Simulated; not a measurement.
# Te4Ag2Ga2, r2SCAN: a self-consistent calculation at fixed positions

Program: an electronic-structure code (development build), plane waves with its own PAW datasets. The cell is a crystal's, with a point defect. It was generated, and needn't be a real material.

## Input

Lengths are in Å, energies in eV and positions fractional. Keys for the starting density, mixing and convergence are left out.

```yaml
crystal:
  lattice:
    - [-0.049302, 6.195505, -0.046986]
    - [6.434791, -0.049302, -0.014601]
    - [3.206607, 3.117711, -6.267357]
  atoms:
    - { symbol: Te, position: [0.01494, 0.02432, 0.992528] }
    - { symbol: Ag, position: [0.731122, 0.241048, 0.508994] }
    - { symbol: Te, position: [0.394428, 0.41326, 0.739318] }
    - { symbol: Te, position: [0.63261, 0.130763, 0.238327] }
    - { symbol: Ag, position: [0.890985, 0.852739, 0.74864] }
    - { symbol: Te, position: [0.133444, 0.644047, 0.229883] }
    - { symbol: Ga, position: [0.50766, 0.49876, 0.018999] }
    - { symbol: Ga, position: [0.250365, 0.764219, 0.489417] }
kpoints:
  mp_grid: { grid: [3, 3, 3], shift: [0.0, 0.0, 0.0] }
magnetization:
  spin_polarized: false
scf:
  occupations: { method: fermi_dirac }
  lower_state_search: "off"
hamiltonian:
  pseudopotentials: { kind: paw }
  xc: r2scan
basis:
  ecutwfc: 500
```

## Result

- Free energy: -50765.7447 eV per cell, -6345.7181 eV per atom (its zero depends on the PAW datasets)
- Energy extrapolated to zero smearing: -50765.7103 eV per cell
- Valence electrons: 128
- k-points at the start of the run: 14
- Spin: not polarised

Electrons near each atom are the smooth valence density's integral over a sphere (radii in Å: Te 1.40, Ag 1.40, Ga 1.40). The spheres may overlap, only waves up to 11 Å⁻¹ are summed, and the values aren't ionic charges.

| Atom | Electrons |
|---|---|
| Te 1 | 14.17 |
| Ag 2 | 18.01 |
| Te 3 | 14.15 |
| Te 4 | 14.23 |
| Ag 5 | 18.05 |
| Te 6 | 14.18 |
| Ga 7 | 11.97 |
| Ga 8 | 11.94 |

Long-wave Fourier components of the smooth valence density, as the integral over the cell of the density times exp(-iG·r), in electrons:

| h k l | d, Å | Re | Im |
|---|---|---|---|
| 0 0 1 | 6.236 | -1.71 | 2.89 |
| 0 1 1 | 5.729 | -3.87 | 3.87 |
| 0 1 0 | 5.707 | 3.14 | -0.19 |
| 1 0 1 | 5.581 | 0.94 | -1.51 |
| 1 0 0 | 5.516 | 2.23 | 6.74 |
| 1 -1 0 | 4.498 | -0.50 | -4.81 |
| 1 1 1 | 4.428 | -6.61 | -3.64 |
| 1 -1 1 | 3.661 | 43.3 | 47.4 |
| 1 -1 -1 | 3.635 | 40.2 | -43.6 |
| 1 1 2 | 3.634 | 44.2 | -49.6 |
| 1 1 0 | 3.587 | 50.0 | 44.0 |
| 0 1 2 | 3.499 | 0.05 | -7.02 |
| 0 1 -1 | 3.484 | 2.95 | 3.02 |
| 1 0 2 | 3.476 | -1.70 | 4.69 |

This state isn't known to be the ground state.
